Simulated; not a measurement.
# BaSb2Mg2, PBE0: a self-consistent calculation at fixed positions

Program: an electronic-structure code (development build), plane waves with its own PAW datasets. The cell is a known structure type with other elements put in, then strained and with its atoms displaced. It was generated, and needn't be a real material.

## Input

Lengths are in Å, energies in eV and positions fractional. Keys for the starting density, mixing and convergence are left out.

```yaml
crystal:
  lattice:
    - [-0.003322, 4.309332, -0.098483]
    - [4.381052, -0.003322, -0.101445]
    - [2.352969, 2.312317, -7.190869]
  atoms:
    - { symbol: Ba, position: [0.047868, 0.02304, 0.016715] }
    - { symbol: Sb, position: [0.381175, 0.390017, 0.253089] }
    - { symbol: Sb, position: [0.656691, 0.640264, 0.674595] }
    - { symbol: Mg, position: [0.750027, 0.227466, 0.513696] }
    - { symbol: Mg, position: [0.291702, 0.759364, 0.471587] }
kpoints:
  mp_grid: { grid: [3, 3, 2], shift: [0, 0, 0] }
magnetization:
  spin_polarized: false
scf:
  occupations: { method: fermi_dirac }
hamiltonian:
  pseudopotentials: { kind: paw }
  xc: pbe0
basis:
  ecutwfc: 420
```

## Result

The hybrid ran on the mesh above. Its free energy and density were then corrected to a 5×4×3 mesh, by adding the change that a PBE run showed between the two meshes.

- Free energy: -22780.5213 eV per cell, -4556.1043 eV per atom (its zero depends on the PAW datasets)
- Valence electrons: 60
- k-points at the start of the run: 10
- Spin: not polarised

Electrons near each atom are the smooth valence density's integral over a sphere (radii in Å: Ba 1.40, Sb 1.40, Mg 1.40). The spheres may overlap, only waves up to 11 Å⁻¹ are summed, and the values aren't ionic charges.

| Atom | Electrons |
|---|---|
| Ba 1 | 7.34 |
| Sb 2 | 13.40 |
| Sb 3 | 13.54 |
| Mg 4 | 9.33 |
| Mg 5 | 9.30 |

Long-wave Fourier components of the smooth valence density, as its integral over the cell times exp(-iG·r), in electrons:

| h k l | d, Å | Re | Im |
|---|---|---|---|
| 0 0 1 | 7.080 | -16.7 | -3.19 |
| 0 1 1 | 4.238 | -5.79 | -2.89 |
| 1 0 1 | 4.173 | -8.09 | -3.59 |
| 0 1 0 | 4.129 | -8.96 | 0.82 |
| 1 0 0 | 4.069 | -11.4 | 0.43 |
| 0 0 2 | 3.540 | 2.80 | -7.50 |
| 0 1 2 | 3.286 | 18.6 | 4.81 |
| 1 0 2 | 3.255 | 22.3 | 3.89 |
| 0 1 -1 | 3.138 | 15.5 | -5.21 |
| 1 0 -1 | 3.112 | 22.8 | -6.97 |
| 1 -1 0 | 3.075 | 7.60 | 1.48 |
| 1 1 1 | 3.065 | 6.74 | -0.99 |
| 1 1 2 | 2.882 | 9.73 | -3.53 |
| 1 -1 -1 | 2.820 | 11.1 | -1.79 |

This state isn't known to be the ground state.
